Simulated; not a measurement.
# Tl4Pb2Hf2S8, PBE: a self-consistent calculation at fixed positions

Program: an electronic-structure code (development build), plane waves with its own PAW datasets. The cell is disordered. It was generated, and needn't be a real material.

## Input

Lengths are in Å, energies in eV and positions fractional. Keys for the starting density, mixing and convergence are left out.

```yaml
crystal:
  lattice:
    - [7.507381, 0.082542, -1.473892]
    - [-1.364694, 8.978013, 1.647898]
    - [0.189203, 0.348628, 6.055256]
  atoms:
    - { symbol: Tl, position: [0.64479, 0.052636, 0.520967] }
    - { symbol: Tl, position: [0.75308, 0.933371, 0.074493] }
    - { symbol: Tl, position: [0.363917, 0.147838, 0.777534] }
    - { symbol: Tl, position: [0.387454, 0.808239, 0.804036] }
    - { symbol: Pb, position: [0.09387, 0.969042, 0.443302] }
    - { symbol: Pb, position: [0.980516, 0.251059, 0.695815] }
    - { symbol: Hf, position: [0.653896, 0.445303, 0.363278] }
    - { symbol: Hf, position: [0.180334, 0.478371, 0.038443] }
    - { symbol: S, position: [0.575942, 0.569135, 0.770002] }
    - { symbol: S, position: [0.294225, 0.445318, 0.550451] }
    - { symbol: S, position: [0.809104, 0.244605, 0.117345] }
    - { symbol: S, position: [0.093289, 0.85092, 0.033888] }
    - { symbol: S, position: [0.828439, 0.795735, 0.722586] }
    - { symbol: S, position: [0.360622, 0.193462, 0.230724] }
    - { symbol: S, position: [0.412512, 0.858483, 0.261342] }
    - { symbol: S, position: [0.087009, 0.646184, 0.534542] }
kpoints:
  mp_grid: { grid: [3, 2, 3], shift: [0.5, 0.0, 0.5] }
magnetization:
  spin_polarized: false
scf:
  occupations: { method: fermi_dirac }
  lower_state_search: "off"
hamiltonian:
  pseudopotentials: { kind: paw }
  xc: pbe
basis:
  ecutwfc: 420
```

## Result

- Free energy: -108243.9038 eV per cell, -6765.2440 eV per atom (its zero depends on the PAW datasets)
- Energy extrapolated to zero smearing: -108243.7284 eV per cell
- Valence electrons: 180
- k-points at the start of the run: 10
- Spin: not polarised

Electrons near each atom are the smooth valence density's integral over a sphere (radii in Å: Tl 1.40, Pb 1.40, Hf 1.40, S 1.32). The spheres may overlap, only waves up to 11 Å⁻¹ are summed, and the values aren't ionic charges.

| Atom | Electrons |
|---|---|
| Tl 1 | 11.30 |
| Tl 2 | 11.27 |
| Tl 3 | 11.26 |
| Tl 4 | 11.31 |
| Pb 5 | 11.93 |
| Pb 6 | 11.96 |
| Hf 7 | 23.44 |
| Hf 8 | 23.44 |
| S 9 | 5.04 |
| S 10 | 5.14 |
| S 11 | 5.10 |
| S 12 | 5.10 |
| S 13 | 5.11 |
| S 14 | 5.16 |
| S 15 | 5.13 |
| S 16 | 5.07 |

Long-wave Fourier components of the smooth valence density, as its integral over the cell times exp(-iG·r), in electrons:

| h k l | d, Å | Re | Im |
|---|---|---|---|
| 0 1 0 | 8.898 | -4.28 | -11.3 |
| 1 0 0 | 7.480 | -4.80 | -8.47 |
| 1 -1 0 | 6.157 | -4.54 | 8.86 |
| 0 0 1 | 5.858 | -4.03 | -0.36 |
| 0 1 1 | 5.440 | -11.5 | 23.1 |
| 1 1 0 | 5.373 | 5.82 | 6.50 |
| 1 0 -1 | 4.927 | -5.95 | -24.6 |
| 1 -1 -1 | 4.896 | 8.95 | 37.0 |
| 0 1 -1 | 4.484 | -4.44 | -4.77 |
| 0 2 0 | 4.449 | 31.3 | 24.2 |
| 1 0 1 | 4.351 | 23.0 | -18.1 |
| 1 -2 0 | 4.078 | 0.94 | -1.19 |
| 1 1 1 | 4.029 | -15.5 | 3.31 |
| 0 2 1 | 3.962 | 15.4 | -23.4 |

This state isn't known to be the ground state.
